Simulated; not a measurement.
# F12K2Nb2, r2SCAN: a self-consistent calculation at fixed positions

Program: an electronic-structure code (development build), plane waves with its own PAW datasets. The cell is strained, with displaced atoms. It was generated, and needn't be a real material.

## Input

Lengths are in Å, energies in eV and positions fractional. Keys for the starting density, mixing and convergence are left out.

```yaml
crystal:
  lattice:
    - [5.178374, 0.063144, 0.093826]
    - [0.063144, 5.08138, 0.082705]
    - [0.182037, 0.16046, 10.4647]
  atoms:
    - { symbol: F, position: [0.277371, 0.119772, 0.106791] }
    - { symbol: F, position: [0.102257, 0.714839, 0.900403] }
    - { symbol: F, position: [0.728922, 0.873888, 0.103529] }
    - { symbol: F, position: [0.863801, 0.304632, 0.887727] }
    - { symbol: F, position: [0.725482, 0.14593, 0.610292] }
    - { symbol: F, position: [0.849224, 0.727637, 0.373571] }
    - { symbol: F, position: [0.302379, 0.871017, 0.629893] }
    - { symbol: F, position: [0.137796, 0.281991, 0.396653] }
    - { symbol: F, position: [0.306623, 0.738203, 0.249323] }
    - { symbol: F, position: [0.706703, 0.712391, 0.747281] }
    - { symbol: F, position: [0.719299, 0.256669, 0.251476] }
    - { symbol: F, position: [0.287392, 0.277446, 0.76068] }
    - { symbol: K, position: [0.498969, 0.511573, 0.995164] }
    - { symbol: K, position: [0.489789, 0.508263, 0.504492] }
    - { symbol: Nb, position: [0.997731, 0.004307, 0.240734] }
    - { symbol: Nb, position: [0.950191, 0.991399, 0.764799] }
kpoints:
  mp_grid: { grid: [4, 4, 2], shift: [0.5, 0.5, 0.5] }
magnetization:
  spin_polarized: false
scf:
  occupations: { method: fermi_dirac }
  lower_state_search: "off"
hamiltonian:
  pseudopotentials: { kind: paw }
  xc: r2scan
basis:
  ecutwfc: 500
```

## Result

- Free energy: -21940.3061 eV per cell, -1371.2691 eV per atom (its zero depends on the PAW datasets)
- Energy extrapolated to zero smearing: -21940.3060 eV per cell
- Valence electrons: 128
- k-points at the start of the run: 16
- Spin: not polarised

Electrons near each atom are the smooth valence density's integral over a sphere (radii in Å: F 0.96, K 1.40, Nb 1.40). The spheres may overlap, only waves up to 11 Å⁻¹ are summed, and the values aren't ionic charges.

| Atom | Electrons |
|---|---|
| F 1 | 6.68 |
| F 2 | 6.66 |
| F 3 | 6.66 |
| F 4 | 6.66 |
| F 5 | 6.64 |
| F 6 | 6.66 |
| F 7 | 6.61 |
| F 8 | 6.63 |
| F 9 | 6.67 |
| F 10 | 6.69 |
| F 11 | 6.71 |
| F 12 | 6.63 |
| K 13 | 7.86 |
| K 14 | 7.87 |
| Nb 15 | 11.01 |
| Nb 16 | 10.80 |

Long-wave Fourier components of the smooth valence density, as its integral over the cell times exp(-iG·r), in electrons:

| h k l | d, Å | Re | Im |
|---|---|---|---|
| 0 0 1 | 10.456 | 3.38 | 0.83 |
| 0 0 2 | 5.228 | -22.1 | 1.29 |
| 1 0 0 | 5.175 | 10.1 | 4.15 |
| 0 1 0 | 5.078 | 13.4 | 0.99 |
| 1 0 1 | 4.704 | 1.29 | -0.70 |
| 0 1 1 | 4.625 | 1.73 | -1.30 |
| 1 0 -1 | 4.575 | 5.24 | 1.31 |
| 0 1 -1 | 4.513 | 1.04 | 4.74 |
| 1 0 2 | 3.744 | -19.0 | 17.8 |
| 0 1 2 | 3.700 | -21.8 | -22.2 |
| 1 1 0 | 3.668 | 19.8 | 0.19 |
| 1 0 -2 | 3.615 | -16.5 | -23.6 |
| 0 1 -2 | 3.588 | -22.6 | 19.7 |
| 1 -1 0 | 3.582 | 21.4 | 3.29 |

This state isn't known to be the ground state.
